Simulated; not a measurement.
# NiLu, r2SCAN: a self-consistent calculation at fixed positions

Program: an electronic-structure code (development build), plane waves with its own PAW datasets. The cell is a known structure type with other elements put in, at an estimated volume. It was generated, and needn't be a real material.

## Input

Lengths are in Å, energies in eV and positions fractional. Keys for the starting density, mixing and convergence are left out.

```yaml
crystal:
  lattice:
    - [3.228479, 0.0, 0.0]
    - [0.0, 3.228479, 0.0]
    - [0.0, 0.0, 3.228479]
  atoms:
    - { symbol: Ni, position: [0.5, 0.5, 0.5] }
    - { symbol: Lu, position: [0.0, 0.0, 0.0] }
kpoints:
  mp_grid: { grid: [6, 6, 6], shift: [0.5, 0.5, 0.5] }
magnetization:
  spin_polarized: false
scf:
  occupations: { method: fermi_dirac }
  lower_state_search: "off"
hamiltonian:
  pseudopotentials: { kind: paw }
  xc: r2scan
basis:
  ecutwfc: 500
```

## Result

- Free energy: -20589.8075 eV per cell, -10294.9037 eV per atom (its zero depends on the PAW datasets)
- Energy extrapolated to zero smearing: -20589.7702 eV per cell
- Valence electrons: 43
- k-points at the start of the run: 10
- Spin: not polarised

Electrons near each atom are the smooth valence density's integral over a sphere (radii in Å: Ni 1.38, Lu 1.40). The spheres may overlap, only waves up to 11 Å⁻¹ are summed, and the values aren't ionic charges.

| Atom | Electrons |
|---|---|
| Ni 1 | 17.70 |
| Lu 2 | 23.06 |

Long-wave Fourier components of the smooth valence density, as the integral over the cell of the density times exp(-iG·r), in electrons:

| h k l | d, Å | Re | Im |
|---|---|---|---|
| 0 0 1 | 3.228 | 3.76 | 0.00 |
| 0 1 0 | 3.228 | 3.76 | 0.00 |
| 1 0 0 | 3.228 | 3.76 | 0.00 |
| 0 1 1 | 2.283 | 25.8 | 0.00 |
| 0 1 -1 | 2.283 | 25.8 | 0.00 |
| 1 0 1 | 2.283 | 25.8 | 0.00 |
| 1 0 -1 | 2.283 | 25.8 | 0.00 |
| 1 1 0 | 2.283 | 25.8 | 0.00 |
| 1 -1 0 | 2.283 | 25.8 | 0.00 |
| 1 1 1 | 1.864 | 1.89 | 0.00 |
| 1 1 -1 | 1.864 | 1.89 | 0.00 |
| 1 -1 1 | 1.864 | 1.89 | 0.00 |
| 1 -1 -1 | 1.864 | 1.89 | 0.00 |
| 0 0 2 | 1.614 | 18.1 | 0.00 |

This state isn't known to be the ground state. Spin polarisation was switched off, and a magnetic state may lie much lower.
